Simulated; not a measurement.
# K2OsO2Br4, PBE: a self-consistent calculation at fixed positions

Program: an electronic-structure code (development build), plane waves with its own PAW datasets. The cell is a known structure type with other elements put in, then strained and with its atoms displaced. It was generated, and needn't be a real material.

## Input

Lengths are in Å, energies in eV and positions fractional. Keys for the starting density, mixing and convergence are left out.

```yaml
crystal:
  lattice:
    - [-3.707078, 3.474671, 4.643675]
    - [3.568035, -3.486901, 4.542378]
    - [3.662711, 3.442535, -4.653444]
  atoms:
    - { symbol: K, position: [0.753611, 0.25185, 0.494858] }
    - { symbol: K, position: [0.25066, 0.755052, 0.499837] }
    - { symbol: Os, position: [0.001282, 0.998051, 0.99949] }
    - { symbol: O, position: [0.19613, 0.200324, 0.018346] }
    - { symbol: O, position: [0.802543, 0.806217, 0.001402] }
    - { symbol: Br, position: [0.235497, 0.237655, 0.482776] }
    - { symbol: Br, position: [0.239916, 0.764795, 0.004021] }
    - { symbol: Br, position: [0.770182, 0.764676, 0.530033] }
    - { symbol: Br, position: [0.757777, 0.229927, 0.995879] }
kpoints:
  mp_grid: { grid: [3, 3, 4], shift: [0.0, 0.0, 0.0] }
magnetization:
  spin_polarized: false
scf:
  occupations: { method: fermi_dirac }
  lower_state_search: "off"
hamiltonian:
  pseudopotentials: { kind: paw }
  xc: pbe
basis:
  ecutwfc: 420
```

## Result

- Free energy: -26731.6809 eV per cell, -2970.1868 eV per atom (its zero depends on the PAW datasets)
- Energy extrapolated to zero smearing: -26731.6789 eV per cell
- Valence electrons: 74
- k-points at the start of the run: 19
- Spin: not polarised

Electrons near each atom are the smooth valence density's integral over a sphere (radii in Å: K 1.40, Os 1.40, O 0.95, Br 1.40). The spheres may overlap, only waves up to 11 Å⁻¹ are summed, and the values aren't ionic charges.

| Atom | Electrons |
|---|---|
| K 1 | 7.81 |
| K 2 | 7.81 |
| Os 3 | 16.01 |
| O 4 | 5.67 |
| O 5 | 5.60 |
| Br 6 | 6.23 |
| Br 7 | 6.25 |
| Br 8 | 6.28 |
| Br 9 | 6.24 |

Long-wave Fourier components of the smooth valence density, as its integral over the cell times exp(-iG·r), in electrons:

| h k l | d, Å | Re | Im |
|---|---|---|---|
| 1 0 -1 | 5.766 | 18.4 | 0.21 |
| 0 1 0 | 5.597 | 19.0 | 0.10 |
| 0 1 -1 | 5.533 | 18.9 | 0.37 |
| 1 0 0 | 5.517 | 18.6 | -0.09 |
| 1 -1 0 | 5.029 | 9.64 | -0.11 |
| 0 0 1 | 4.966 | 9.54 | -0.45 |
| 1 1 -1 | 4.591 | 10.1 | 0.72 |
| 1 -1 -1 | 3.614 | 16.7 | 0.35 |
| 1 -1 1 | 3.458 | 16.7 | 0.18 |
| 2 0 -1 | 3.423 | 14.0 | -1.26 |
| 1 1 -2 | 3.411 | 14.3 | -1.76 |
| 0 2 -1 | 3.359 | 13.8 | -0.64 |
| 1 1 0 | 3.333 | 13.4 | 0.12 |
| 2 -1 -1 | 3.063 | 11.5 | 0.01 |

This state isn't known to be the ground state.
